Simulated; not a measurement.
# Ga2Y4, r2SCAN: a self-consistent calculation at fixed positions

Program: an electronic-structure code (development build), plane waves with its own PAW datasets. The cell is a known structure type with other elements put in, then strained and with its atoms displaced. It was generated, and needn't be a real material.

## Input

Lengths are in Å, energies in eV and positions fractional. Keys for the starting density, mixing and convergence are left out.

```yaml
crystal:
  lattice:
    - [-0.082148, 0.146241, 6.227203]
    - [3.78157, -3.763564, 2.972712]
    - [3.928371, 3.828217, -3.074064]
  atoms:
    - { symbol: Ga, position: [0.207685, 0.019264, 0.008323] }
    - { symbol: Ga, position: [0.760644, 0.960265, 0.018203] }
    - { symbol: "Y", position: [0.642186, 0.506793, 0.799118] }
    - { symbol: "Y", position: [0.149681, 0.238146, 0.520947] }
    - { symbol: "Y", position: [0.330977, 0.513757, 0.178723] }
    - { symbol: "Y", position: [0.87147, 0.796631, 0.550717] }
kpoints:
  mp_grid: { grid: [4, 4, 3], shift: [0.5, 0.5, 0.5] }
magnetization:
  spin_polarized: false
scf:
  occupations: { method: fermi_dirac }
  lower_state_search: "off"
hamiltonian:
  pseudopotentials: { kind: paw }
  xc: r2scan
basis:
  ecutwfc: 500
```

## Result

- Free energy: -23020.7220 eV per cell, -3836.7870 eV per atom (its zero depends on the PAW datasets)
- Energy extrapolated to zero smearing: -23020.5628 eV per cell
- Valence electrons: 70
- k-points at the start of the run: 24
- Spin: not polarised

Electrons near each atom are the smooth valence density's integral over a sphere (radii in Å: Ga 1.40, Y 1.40). The spheres may overlap, only waves up to 11 Å⁻¹ are summed, and the values aren't ionic charges.

| Atom | Electrons |
|---|---|
| Ga 1 | 11.87 |
| Ga 2 | 11.86 |
| Y 3 | 8.72 |
| Y 4 | 8.73 |
| Y 5 | 8.71 |
| Y 6 | 8.77 |

Long-wave Fourier components of the smooth valence density, as its integral over the cell times exp(-iG·r), in electrons:

| h k l | d, Å | Re | Im |
|---|---|---|---|
| 0 0 1 | 5.507 | 12.8 | 2.29 |
| 0 1 0 | 5.410 | 8.78 | 2.24 |
| 1 0 0 | 4.962 | 5.09 | -1.08 |
| 1 0 -1 | 4.905 | 3.05 | -0.79 |
| 1 1 0 | 4.778 | -1.26 | 1.89 |
| 1 1 -1 | 4.739 | 1.40 | 0.70 |
| 0 1 -1 | 3.865 | 13.6 | 3.57 |
| 0 1 1 | 3.853 | 12.3 | 0.76 |
| 2 1 -1 | 3.110 | 3.76 | -6.18 |
| 1 0 1 | 3.077 | -13.8 | 0.64 |
| 1 -1 0 | 3.075 | 21.2 | 1.46 |
| 1 -1 -1 | 3.058 | -9.58 | -2.36 |
| 1 0 -2 | 3.037 | 16.7 | 1.87 |
| 1 1 1 | 3.029 | 15.6 | -1.35 |

This state isn't known to be the ground state.
